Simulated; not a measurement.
# Cl6Cs2Pt, a composed functional: a self-consistent calculation at fixed positions

Program: an electronic-structure code (development build), plane waves with its own PAW datasets. The cell is a crystal's, with a point defect. It was generated, and needn't be a real material.

## Input

Lengths are in Å, energies in eV and positions fractional. Keys for the starting density, mixing and convergence are left out.

```yaml
crystal:
  lattice:
    - [-0.024985, 5.05538, 5.077267]
    - [5.043641, -0.015986, 5.068268]
    - [5.071128, 5.073867, -0.043473]
  atoms:
    - { symbol: Cl, position: [0.011071, 3.7e-05, 0.959084] }
    - { symbol: Cs, position: [0.217322, 0.283323, 0.297696] }
    - { symbol: Cs, position: [0.791557, 0.7509, 0.71037] }
    - { symbol: Cl, position: [0.72526, 0.31784, 0.269853] }
    - { symbol: Cl, position: [0.266235, 0.72813, 0.260453] }
    - { symbol: Pt, position: [0.262565, 0.733255, 0.774391] }
    - { symbol: Cl, position: [0.749003, 0.245142, 0.729697] }
    - { symbol: Cl, position: [0.202284, 0.2063, 0.819188] }
    - { symbol: Cl, position: [0.713181, 0.752824, 0.225419] }
kpoints:
  mp_grid: { grid: [3, 3, 3], shift: [0.5, 0.5, 0.5] }
magnetization:
  spin_polarized: false
scf:
  occupations: { method: gaussian, width: 0.0621 }
  lower_state_search: "off"
hamiltonian:
  pseudopotentials: { kind: paw }
  xc: { exchange: r2scan, correlation: pbe }
basis:
  ecutwfc: 500
```

## Result

- Free energy: -30410.8002 eV per cell, -3378.9778 eV per atom (its zero depends on the PAW datasets)
- Energy extrapolated to zero smearing: -30410.7968 eV per cell
- Valence electrons: 78
- k-points at the start of the run: 14
- Spin: not polarised

Electrons near each atom are the smooth valence density's integral over a sphere (radii in Å: Cl 1.28, Cs 1.40, Pt 1.40). The spheres may overlap, only waves up to 11 Å⁻¹ are summed, and the values aren't ionic charges.

| Atom | Electrons |
|---|---|
| Cl 1 | 6.21 |
| Cs 2 | 6.70 |
| Cs 3 | 6.70 |
| Cl 4 | 6.12 |
| Cl 5 | 6.12 |
| Pt 6 | 16.71 |
| Cl 7 | 6.12 |
| Cl 8 | 6.25 |
| Cl 9 | 6.12 |

Long-wave Fourier components of the smooth valence density, as the integral over the cell of the density times exp(-iG·r), in electrons:

| h k l | d, Å | Re | Im |
|---|---|---|---|
| 0 0 1 | 5.899 | 5.83 | 10.2 |
| 1 0 0 | 5.870 | 6.23 | -9.83 |
| 0 1 0 | 5.857 | 1.35 | 10.6 |
| 1 1 1 | 5.832 | 4.59 | 10.3 |
| 1 1 0 | 5.094 | 15.0 | -3.64 |
| 1 0 1 | 5.072 | 13.0 | -0.06 |
| 0 1 1 | 5.070 | -3.50 | 7.74 |
| 1 0 -1 | 3.612 | -4.68 | -7.48 |
| 0 1 -1 | 3.607 | 12.0 | -2.26 |
| 1 1 2 | 3.587 | -5.64 | 6.24 |
| 1 -1 0 | 3.585 | -4.65 | 2.36 |
| 2 1 1 | 3.582 | 12.2 | -9.03 |
| 1 2 1 | 3.575 | -3.56 | 0.40 |
| 1 1 -1 | 3.084 | 4.65 | -10.4 |

This state isn't known to be the ground state.
